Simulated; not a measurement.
# TaN, r2SCAN: a self-consistent calculation at fixed positions

Program: an electronic-structure code (development build), plane waves with its own PAW datasets. The cell is a known structure type with other elements put in, then strained and with its atoms displaced. It was generated, and needn't be a real material.

## Input

Lengths are in Å, energies in eV and positions fractional. Keys for the starting density, mixing and convergence are left out.

```yaml
crystal:
  lattice:
    - [0.043911, 2.14907, 2.241809]
    - [2.143562, 0.06106, 2.22466]
    - [2.198465, 2.186824, 0.006157]
  atoms:
    - { symbol: Ta, position: [0.529124, 0.490074, 0.491136] }
    - { symbol: "N", position: [0.01795, 0.997251, 0.961509] }
kpoints:
  mp_grid: { grid: [7, 7, 7], shift: [0.5, 0.5, 0.0] }
magnetization:
  spin_polarized: false
scf:
  occupations: { method: fermi_dirac }
  lower_state_search: "off"
hamiltonian:
  pseudopotentials: { kind: paw }
  xc: r2scan
basis:
  ecutwfc: 500
```

## Result

- Free energy: -10330.8985 eV per cell, -5165.4493 eV per atom (its zero depends on the PAW datasets)
- Energy extrapolated to zero smearing: -10330.8847 eV per cell
- Valence electrons: 18
- k-points at the start of the run: 172
- Spin: not polarised

Electrons near each atom are the smooth valence density's integral over a sphere (radii in Å: Ta 1.40, N 1.02). The spheres may overlap, only waves up to 11 Å⁻¹ are summed, and the values aren't ionic charges.

| Atom | Electrons |
|---|---|
| Ta 1 | 11.80 |
| N 2 | 5.24 |

Long-wave Fourier components of the smooth valence density, as its integral over the cell times exp(-iG·r), in electrons:

| h k l | d, Å | Re | Im |
|---|---|---|---|
| 1 1 1 | 2.551 | -2.41 | 0.80 |
| 0 0 1 | 2.541 | -2.45 | 0.43 |
| 1 0 0 | 2.480 | -2.16 | 0.61 |
| 0 1 0 | 2.454 | -2.17 | -0.27 |
| 1 1 0 | 2.230 | 6.78 | -0.76 |
| 0 1 1 | 2.147 | 6.24 | 1.07 |
| 1 0 1 | 2.136 | 6.22 | -0.20 |
| 1 0 -1 | 1.551 | 2.83 | -0.84 |
| 2 1 1 | 1.551 | 2.89 | -0.37 |
| 1 1 2 | 1.550 | 2.83 | 0.47 |
| 1 2 1 | 1.543 | 2.88 | 0.20 |
| 0 1 -1 | 1.534 | 2.80 | -0.27 |
| 1 -1 0 | 1.480 | 2.41 | -0.47 |
| 2 2 1 | 1.343 | -0.22 | 0.23 |

This state isn't known to be the ground state.
